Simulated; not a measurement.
# Cu2Zr4, PBE: a self-consistent calculation at fixed positions

Program: an electronic-structure code (development build), plane waves with its own PAW datasets. The cell is strained, with displaced atoms. It was generated, and needn't be a real material.

## Input

Lengths are in Å, energies in eV and positions fractional. Keys for the starting density, mixing and convergence are left out.

```yaml
crystal:
  lattice:
    - [-1.592162, 1.641072, 5.757164]
    - [3.30281, -0.084843, 0.058552]
    - [-0.169686, 6.443487, -0.014078]
  atoms:
    - { symbol: Cu, position: [0.959816, 0.936125, 0.008737] }
    - { symbol: Cu, position: [0.019294, 0.974396, 0.408693] }
    - { symbol: Zr, position: [0.629703, 0.340726, 0.370685] }
    - { symbol: Zr, position: [0.675524, 0.411492, 0.792476] }
    - { symbol: Zr, position: [0.253502, 0.649659, 0.14692] }
    - { symbol: Zr, position: [0.344377, 0.793813, 0.667696] }
kpoints:
  mp_grid: { grid: [3, 6, 3], shift: [0.0, 0.5, 0.5] }
magnetization:
  spin_polarized: false
scf:
  occupations: { method: fermi_dirac }
  lower_state_search: "off"
hamiltonian:
  pseudopotentials: { kind: paw }
  xc: pbe
basis:
  ecutwfc: 420
```

## Result

- Free energy: -29984.0069 eV per cell, -4997.3345 eV per atom (its zero depends on the PAW datasets)
- Energy extrapolated to zero smearing: -29983.9142 eV per cell
- Valence electrons: 86
- k-points at the start of the run: 27
- Spin: not polarised

Electrons near each atom are the smooth valence density's integral over a sphere (radii in Å: Cu 1.40, Zr 1.40). The spheres may overlap, only waves up to 11 Å⁻¹ are summed, and the values aren't ionic charges.

| Atom | Electrons |
|---|---|
| Cu 1 | 18.53 |
| Cu 2 | 18.69 |
| Zr 3 | 10.18 |
| Zr 4 | 10.11 |
| Zr 5 | 10.13 |
| Zr 6 | 10.27 |

Long-wave Fourier components of the smooth valence density, as its integral over the cell times exp(-iG·r), in electrons:

| h k l | d, Å | Re | Im |
|---|---|---|---|
| 0 0 1 | 6.206 | -0.36 | -7.47 |
| 1 0 0 | 5.787 | 17.7 | 0.22 |
| 1 0 1 | 4.936 | 3.31 | -12.0 |
| 1 0 -1 | 3.764 | 10.6 | 14.7 |
| 0 1 0 | 3.201 | 17.8 | 10.8 |
| 1 -1 0 | 3.143 | 16.1 | -12.9 |
| 0 0 2 | 3.103 | 10.4 | 9.96 |
| 1 0 2 | 3.099 | 9.25 | 11.6 |
| 1 -1 1 | 2.962 | 3.80 | -4.10 |
| 2 0 1 | 2.938 | -7.90 | 1.60 |
| 2 0 0 | 2.894 | 15.2 | -1.30 |
| 0 1 1 | 2.864 | -0.69 | -0.64 |
| 0 1 -1 | 2.827 | -0.51 | 12.9 |
| 1 -1 -1 | 2.669 | 3.06 | 12.7 |

This state isn't known to be the ground state.
